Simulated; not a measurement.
# La2O2, r2SCAN: a self-consistent calculation at fixed positions

Program: an electronic-structure code (development build), plane waves with its own PAW datasets. The cell is a crystal's, with a point defect. It was generated, and needn't be a real material.

## Input

Lengths are in Å, energies in eV and positions fractional. Keys for the starting density, mixing and convergence are left out.

```yaml
crystal:
  lattice:
    - [0.054076, 4.28363, -0.018594]
    - [4.213988, 0.054076, 0.015208]
    - [2.109849, 2.198419, -6.709345]
  atoms:
    - { symbol: La, position: [0.307262, 0.355147, 0.332817] }
    - { symbol: La, position: [0.682586, 0.656961, 0.716575] }
    - { symbol: O, position: [0.793108, 0.209631, 0.478661] }
    - { symbol: O, position: [0.291619, 0.811516, 0.50791] }
kpoints:
  mp_grid: { grid: [5, 5, 3], shift: [0.5, 0.5, 0.0] }
magnetization:
  spin_polarized: false
scf:
  occupations: { method: fermi_dirac }
  lower_state_search: "off"
hamiltonian:
  pseudopotentials: { kind: paw }
  xc: r2scan
basis:
  ecutwfc: 500
```

## Result

- Free energy: -13672.1357 eV per cell, -3418.0339 eV per atom (its zero depends on the PAW datasets)
- Energy extrapolated to zero smearing: -13672.1151 eV per cell
- Valence electrons: 34
- k-points at the start of the run: 38
- Spin: not polarised

Electrons near each atom are the smooth valence density's integral over a sphere (radii in Å: La 1.40, O 0.95). The spheres may overlap, only waves up to 11 Å⁻¹ are summed, and the values aren't ionic charges.

| Atom | Electrons |
|---|---|
| La 1 | 8.29 |
| La 2 | 8.06 |
| O 3 | 5.70 |
| O 4 | 5.67 |

Long-wave Fourier components of the smooth valence density, as its integral over the cell times exp(-iG·r), in electrons:

| h k l | d, Å | Re | Im |
|---|---|---|---|
| 0 0 1 | 6.707 | -17.5 | 0.42 |
| 1 0 1 | 4.090 | -7.60 | 0.91 |
| 1 0 0 | 4.069 | -4.38 | -0.28 |
| 0 1 0 | 4.028 | -3.37 | -0.03 |
| 0 1 1 | 4.011 | -10.4 | 1.40 |
| 0 0 2 | 3.354 | 3.16 | 3.01 |
| 1 0 2 | 3.107 | 5.84 | -1.81 |
| 1 0 -1 | 3.079 | 7.40 | 1.77 |
| 0 1 -1 | 3.078 | 6.09 | 1.10 |
| 0 1 2 | 3.055 | 12.2 | -2.66 |
| 1 1 1 | 3.042 | -0.19 | 1.14 |
| 1 -1 0 | 2.966 | -0.78 | 2.29 |
| 1 1 2 | 2.772 | 6.24 | -1.51 |
| 1 1 0 | 2.770 | 4.13 | -2.67 |

This state isn't known to be the ground state.
